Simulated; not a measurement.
# Si4La4, a composed functional: a self-consistent calculation at fixed positions

Program: an electronic-structure code (development build), plane waves with its own PAW datasets. The cell is a known structure type with other elements put in, then strained and with its atoms displaced. It was generated, and needn't be a real material.

## Input

Lengths are in Å, energies in eV and positions fractional. Keys for the starting density, mixing and convergence are left out.

```yaml
crystal:
  lattice:
    - [4.376538, -0.00689, 0.014586]
    - [2.198671, -6.684116, -0.031288]
    - [-0.02158, -0.037807, -6.526207]
  atoms:
    - { symbol: Si, position: [0.371192, 0.210025, 0.490991] }
    - { symbol: Si, position: [0.595595, 0.808891, 0.922002] }
    - { symbol: Si, position: [0.577069, 0.793655, 0.546946] }
    - { symbol: Si, position: [0.402037, 0.181314, 0.0328] }
    - { symbol: La, position: [0.023393, 0.925411, 0.26495] }
    - { symbol: La, position: [0.943799, 0.095514, 0.743572] }
    - { symbol: La, position: [0.254633, 0.541158, 0.75344] }
    - { symbol: La, position: [0.814978, 0.467653, 0.23394] }
kpoints:
  mp_grid: { grid: [3, 2, 2], shift: [0, 0, 0] }
magnetization:
  spin_polarized: false
scf:
  occupations: { method: fermi_dirac, width: 0.0246 }
hamiltonian:
  pseudopotentials: { kind: paw }
  xc:
    exchange: pbe
    correlation: pbe
    exx: { coeff: 0.187, omega: 0.104 }
basis:
  ecutwfc: 420
```

## Result

The hybrid ran on the mesh above. Its free energy and density were then corrected to a 4×3×3 mesh, by adding the change that a PBE run showed between the two meshes.

- Free energy: -27563.1855 eV per cell, -3445.3982 eV per atom (its zero depends on the PAW datasets)
- Valence electrons: 60
- k-points at the start of the run: 8
- Spin: not polarised

Electrons near each atom are the smooth valence density's integral over a sphere (radii in Å: Si 1.40, La 1.40). The spheres may overlap, only waves up to 11 Å⁻¹ are summed, and the values aren't ionic charges.

| Atom | Electrons |
|---|---|
| Si 1 | 3.37 |
| Si 2 | 3.43 |
| Si 3 | 3.43 |
| Si 4 | 3.35 |
| La 5 | 8.29 |
| La 6 | 8.40 |
| La 7 | 8.32 |
| La 8 | 8.24 |

Long-wave Fourier components of the smooth valence density, as its integral over the cell times exp(-iG·r), in electrons:

| h k l | d, Å | Re | Im |
|---|---|---|---|
| 0 1 0 | 6.680 | 2.13 | -0.48 |
| 0 0 1 | 6.526 | -0.42 | 1.70 |
| 0 1 1 | 4.695 | 0.43 | -0.31 |
| 0 1 -1 | 4.641 | -2.57 | -0.26 |
| 1 1 0 | 4.163 | 5.55 | -0.32 |
| 1 0 0 | 4.155 | 7.47 | 0.10 |
| 1 0 -1 | 3.521 | -6.89 | 3.80 |
| 1 1 -1 | 3.514 | 5.31 | -2.19 |
| 1 1 1 | 3.505 | -6.89 | 1.84 |
| 1 0 1 | 3.489 | 5.91 | -2.32 |
| 0 2 0 | 3.340 | 8.16 | -1.19 |
| 0 0 2 | 3.263 | -13.3 | -0.25 |
| 1 2 0 | 3.127 | 5.09 | 0.65 |
| 1 -1 0 | 3.117 | 4.08 | 1.91 |

This state isn't known to be the ground state.
